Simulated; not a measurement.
# CeSn2Ni2, PBE: a self-consistent calculation at fixed positions

Program: an electronic-structure code (development build), plane waves with its own PAW datasets. The cell is a crystal's, with a point defect. It was generated, and needn't be a real material.

## Input

Lengths are in Å, energies in eV and positions fractional. Keys for the starting density, mixing and convergence are left out.

```yaml
crystal:
  lattice:
    - [0.042465, 4.562898, 0.020042]
    - [4.495883, 0.042465, -0.043809]
    - [2.319244, 2.279775, -5.041673]
  atoms:
    - { symbol: Ce, position: [0.997688, 0.001798, 0.001806] }
    - { symbol: Sn, position: [0.377957, 0.372477, 0.263126] }
    - { symbol: Ni, position: [0.63455, 0.621207, 0.740392] }
    - { symbol: Ni, position: [0.751064, 0.238483, 0.501703] }
    - { symbol: Sn, position: [0.233977, 0.74903, 0.513829] }
kpoints:
  mp_grid: { grid: [4, 5, 4], shift: [0.0, 0.0, 0.5] }
magnetization:
  spin_polarized: false
scf:
  occupations: { method: fermi_dirac }
  lower_state_search: "off"
hamiltonian:
  pseudopotentials: { kind: paw }
  xc: pbe
basis:
  ecutwfc: 420
```

## Result

- Free energy: -30304.0753 eV per cell, -6060.8151 eV per atom (its zero depends on the PAW datasets)
- Energy extrapolated to zero smearing: -30303.9164 eV per cell
- Valence electrons: 76
- k-points at the start of the run: 40
- Spin: not polarised

Electrons near each atom are the smooth valence density's integral over a sphere (radii in Å: Ce 1.40, Sn 1.40, Ni 1.38). The spheres may overlap, only waves up to 11 Å⁻¹ are summed, and the values aren't ionic charges.

| Atom | Electrons |
|---|---|
| Ce 1 | 9.21 |
| Sn 2 | 12.60 |
| Ni 3 | 17.61 |
| Ni 4 | 17.54 |
| Sn 5 | 12.59 |

Long-wave Fourier components of the smooth valence density, as the integral over the cell of the density times exp(-iG·r), in electrons:

| h k l | d, Å | Re | Im |
|---|---|---|---|
| 0 0 1 | 5.029 | -21.0 | 6.04 |
| 1 0 0 | 4.169 | -9.53 | 9.81 |
| 1 0 1 | 4.140 | -10.8 | -8.18 |
| 0 1 1 | 4.134 | -11.6 | 0.95 |
| 0 1 0 | 4.074 | -10.3 | -1.94 |
| 1 1 1 | 3.232 | 5.04 | -1.40 |
| 1 -1 0 | 3.172 | 4.92 | -1.05 |
| 1 1 2 | 2.729 | 21.9 | 5.56 |
| 1 0 -1 | 2.713 | 18.2 | -2.46 |
| 0 1 2 | 2.713 | 22.0 | -9.02 |
| 1 1 0 | 2.710 | 23.5 | -3.83 |
| 1 -1 -1 | 2.708 | 21.7 | -4.77 |
| 1 0 2 | 2.690 | 19.2 | 1.12 |
| 0 1 -1 | 2.662 | 18.2 | 9.57 |

This state isn't known to be the ground state. Spin polarisation was switched off, and a magnetic state may lie much lower.
